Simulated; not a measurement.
# PtCu, a composed functional: a self-consistent calculation at fixed positions

Program: an electronic-structure code (development build), plane waves with its own PAW datasets. The cell is a known structure type with other elements put in, at an estimated volume. It was generated, and needn't be a real material.

## Input

Lengths are in Å, energies in eV and positions fractional. Keys for the starting density, mixing and convergence are left out.

```yaml
crystal:
  lattice:
    - [2.852014, 0.0, 0.0]
    - [0.0, 2.852014, 0.0]
    - [0.0, 0.0, 3.68847]
  atoms:
    - { symbol: Pt, position: [0.5, 0.5, 0.5] }
    - { symbol: Cu, position: [0.0, 0.0, 0.0] }
kpoints:
  mp_grid: { grid: [6, 6, 5], shift: [0.0, 0.0, 0.5] }
magnetization:
  spin_polarized: false
scf:
  occupations: { method: fermi_dirac, width: 0.1019 }
  lower_state_search: "off"
hamiltonian:
  pseudopotentials: { kind: paw }
  xc: { exchange: r2scan, correlation: pbe }
basis:
  ecutwfc: 500
```

## Result

- Free energy: -19165.6834 eV per cell, -9582.8417 eV per atom (its zero depends on the PAW datasets)
- Energy extrapolated to zero smearing: -19165.6510 eV per cell
- Valence electrons: 37
- k-points at the start of the run: 30
- Spin: not polarised

Electrons near each atom are the smooth valence density's integral over a sphere (radii in Å: Pt 1.40, Cu 1.40). The spheres may overlap, only waves up to 11 Å⁻¹ are summed, and the values aren't ionic charges.

| Atom | Electrons |
|---|---|
| Pt 1 | 16.98 |
| Cu 2 | 18.38 |

Long-wave Fourier components of the smooth valence density, as the integral over the cell of the density times exp(-iG·r), in electrons:

| h k l | d, Å | Re | Im |
|---|---|---|---|
| 0 0 1 | 3.688 | 3.01 | 0.00 |
| 0 1 0 | 2.852 | 3.87 | 0.00 |
| 1 0 0 | 2.852 | 3.87 | 0.00 |
| 0 1 1 | 2.256 | 20.2 | 0.00 |
| 0 1 -1 | 2.256 | 20.2 | 0.00 |
| 1 0 1 | 2.256 | 20.2 | 0.00 |
| 1 0 -1 | 2.256 | 20.2 | 0.00 |
| 1 1 0 | 2.017 | 18.0 | 0.00 |
| 1 -1 0 | 2.017 | 18.0 | 0.00 |
| 0 0 2 | 1.844 | 16.1 | 0.00 |
| 1 1 1 | 1.770 | 5.23 | 0.00 |
| 1 1 -1 | 1.770 | 5.23 | 0.00 |
| 1 -1 1 | 1.770 | 5.23 | 0.00 |
| 1 -1 -1 | 1.770 | 5.23 | 0.00 |

This state isn't known to be the ground state.
